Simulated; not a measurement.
# DyRu2Si2, r2SCAN: a self-consistent calculation at fixed positions

Program: an electronic-structure code (development build), plane waves with its own PAW datasets. The cell is disordered. It was generated, and needn't be a real material.

## Input

Lengths are in Å, energies in eV and positions fractional. Keys for the starting density, mixing and convergence are left out.

```yaml
crystal:
  lattice:
    - [4.406858, -0.139997, 0.164555]
    - [-0.549541, 4.370631, 0.45089]
    - [0.064226, 0.09914, 4.468567]
  atoms:
    - { symbol: Dy, position: [0.470374, 0.839221, 0.987957] }
    - { symbol: Ru, position: [0.747301, 0.551907, 0.529015] }
    - { symbol: Ru, position: [0.250644, 0.259763, 0.33793] }
    - { symbol: Si, position: [0.915386, 0.512672, 0.028336] }
    - { symbol: Si, position: [0.021858, 0.1276, 0.825955] }
kpoints:
  mp_grid: { grid: [4, 4, 4], shift: [0.0, 0.5, 0.0] }
magnetization:
  spin_polarized: false
scf:
  occupations: { method: fermi_dirac }
  lower_state_search: standard
hamiltonian:
  pseudopotentials: { kind: paw }
  xc: r2scan
basis:
  ecutwfc: 500
```

## Result

- Free energy: -23671.4842 eV per cell, -4734.2968 eV per atom (its zero depends on the PAW datasets)
- Energy extrapolated to zero smearing: -23671.3175 eV per cell
- Valence electrons: 60
- k-points at the start of the run: 32
- Spin: not polarised

Electrons near each atom are the smooth valence density's integral over a sphere (radii in Å: Dy 1.40, Ru 1.40, Si 1.40). The spheres may overlap, only waves up to 11 Å⁻¹ are summed, and the values aren't ionic charges.

| Atom | Electrons |
|---|---|
| Dy 1 | 18.26 |
| Ru 2 | 15.24 |
| Ru 3 | 15.30 |
| Si 4 | 4.19 |
| Si 5 | 3.95 |

Long-wave Fourier components of the smooth valence density, as its integral over the cell times exp(-iG·r), in electrons:

| h k l | d, Å | Re | Im |
|---|---|---|---|
| 0 0 1 | 4.426 | 0.00 | -5.64 |
| 1 0 0 | 4.350 | -11.5 | -2.09 |
| 0 1 0 | 4.339 | -4.95 | 3.35 |
| 1 -1 0 | 3.350 | 4.88 | 0.66 |
| 0 1 1 | 3.324 | 6.94 | 13.8 |
| 1 0 1 | 3.218 | -21.3 | -6.64 |
| 1 0 -1 | 2.998 | -1.15 | -6.11 |
| 0 1 -1 | 2.913 | 23.6 | 11.9 |
| 1 1 0 | 2.854 | -16.8 | -20.7 |
| 1 -1 -1 | 2.734 | -16.6 | 23.2 |
| 1 -1 1 | 2.613 | -14.2 | 8.94 |
| 1 1 1 | 2.558 | 5.31 | 3.10 |
| 1 1 -1 | 2.265 | -0.59 | -8.56 |
| 0 0 2 | 2.213 | 12.9 | 5.18 |

This state isn't known to be the ground state.
